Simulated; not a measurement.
# V8I4O4, a composed functional: a self-consistent calculation at fixed positions

Program: an electronic-structure code (development build), plane waves with its own PAW datasets. The cell is disordered. It was generated, and needn't be a real material.

## Input

Lengths are in Å, energies in eV and positions fractional. Keys for the starting density, mixing and convergence are left out.

```yaml
crystal:
  lattice:
    - [6.31342, 0.60558, 0.612702]
    - [-0.38765, 6.52266, -0.881646]
    - [-0.239328, 0.510735, 7.5428]
  atoms:
    - { symbol: V, position: [0.75237, 0.897245, 0.54507] }
    - { symbol: V, position: [0.255345, 0.642016, 0.310441] }
    - { symbol: V, position: [0.697909, 0.888998, 0.046745] }
    - { symbol: V, position: [0.603968, 0.294098, 0.52755] }
    - { symbol: V, position: [0.038108, 0.770684, 0.779138] }
    - { symbol: V, position: [0.159525, 0.37045, 0.595459] }
    - { symbol: V, position: [0.849992, 0.193101, 0.825773] }
    - { symbol: V, position: [0.047045, 0.041561, 0.259669] }
    - { symbol: I, position: [0.570444, 0.446926, 0.058263] }
    - { symbol: I, position: [0.841996, 0.544525, 0.310819] }
    - { symbol: I, position: [0.465492, 0.682765, 0.78827] }
    - { symbol: I, position: [0.11755, 0.452818, 0.002921] }
    - { symbol: O, position: [0.347143, 0.97441, 0.431282] }
    - { symbol: O, position: [0.314897, 0.048373, 0.674441] }
    - { symbol: O, position: [0.559958, 0.809139, 0.311688] }
    - { symbol: O, position: [0.534654, 0.630538, 0.489619] }
kpoints:
  mp_grid: { grid: [3, 3, 3], shift: [0.0, 0.5, 0.5] }
magnetization:
  spin_polarized: false
scf:
  occupations: { method: fermi_dirac, width: 0.0157 }
  lower_state_search: "off"
hamiltonian:
  pseudopotentials: { kind: paw }
  xc: { exchange: { b88: 0.71, rpbe: 0.29 }, correlation: pbe }
basis:
  ecutwfc: 420
```

## Result

- Free energy: -55714.6630 eV per cell, -3482.1664 eV per atom (its zero depends on the PAW datasets)
- Energy extrapolated to zero smearing: -55714.6545 eV per cell
- Valence electrons: 196
- k-points at the start of the run: 14
- Spin: not polarised

Electrons near each atom are the smooth valence density's integral over a sphere (radii in Å: V 1.40, I 1.40, O 0.95). The spheres may overlap, only waves up to 11 Å⁻¹ are summed, and the values aren't ionic charges.

| Atom | Electrons |
|---|---|
| V 1 | 11.85 |
| V 2 | 11.90 |
| V 3 | 11.78 |
| V 4 | 11.73 |
| V 5 | 11.78 |
| V 6 | 11.70 |
| V 7 | 11.83 |
| V 8 | 11.57 |
| I 9 | 15.29 |
| I 10 | 15.26 |
| I 11 | 15.18 |
| I 12 | 15.25 |
| O 13 | 5.36 |
| O 14 | 5.35 |
| O 15 | 5.54 |
| O 16 | 5.60 |

Long-wave Fourier components of the smooth valence density, as its integral over the cell times exp(-iG·r), in electrons:

| h k l | d, Å | Re | Im |
|---|---|---|---|
| 0 0 1 | 7.528 | -7.18 | 0.08 |
| 0 1 0 | 6.577 | -23.0 | 18.6 |
| 1 0 0 | 6.353 | -2.58 | 10.7 |
| 0 1 -1 | 5.125 | -19.8 | -9.48 |
| 1 0 1 | 5.039 | 13.3 | 1.37 |
| 0 1 1 | 4.798 | -6.80 | 7.31 |
| 1 0 -1 | 4.690 | 2.57 | 6.22 |
| 1 1 0 | 4.634 | 6.73 | -1.97 |
| 1 -1 0 | 4.508 | 6.11 | 24.7 |
| 1 -1 1 | 4.044 | -11.2 | 8.74 |
| 1 1 1 | 3.957 | -2.54 | 10.3 |
| 1 1 -1 | 3.936 | 16.5 | -0.69 |
| 0 0 2 | 3.764 | 0.89 | 5.59 |
| 1 -1 -1 | 3.712 | 14.2 | 15.9 |

This state isn't known to be the ground state.
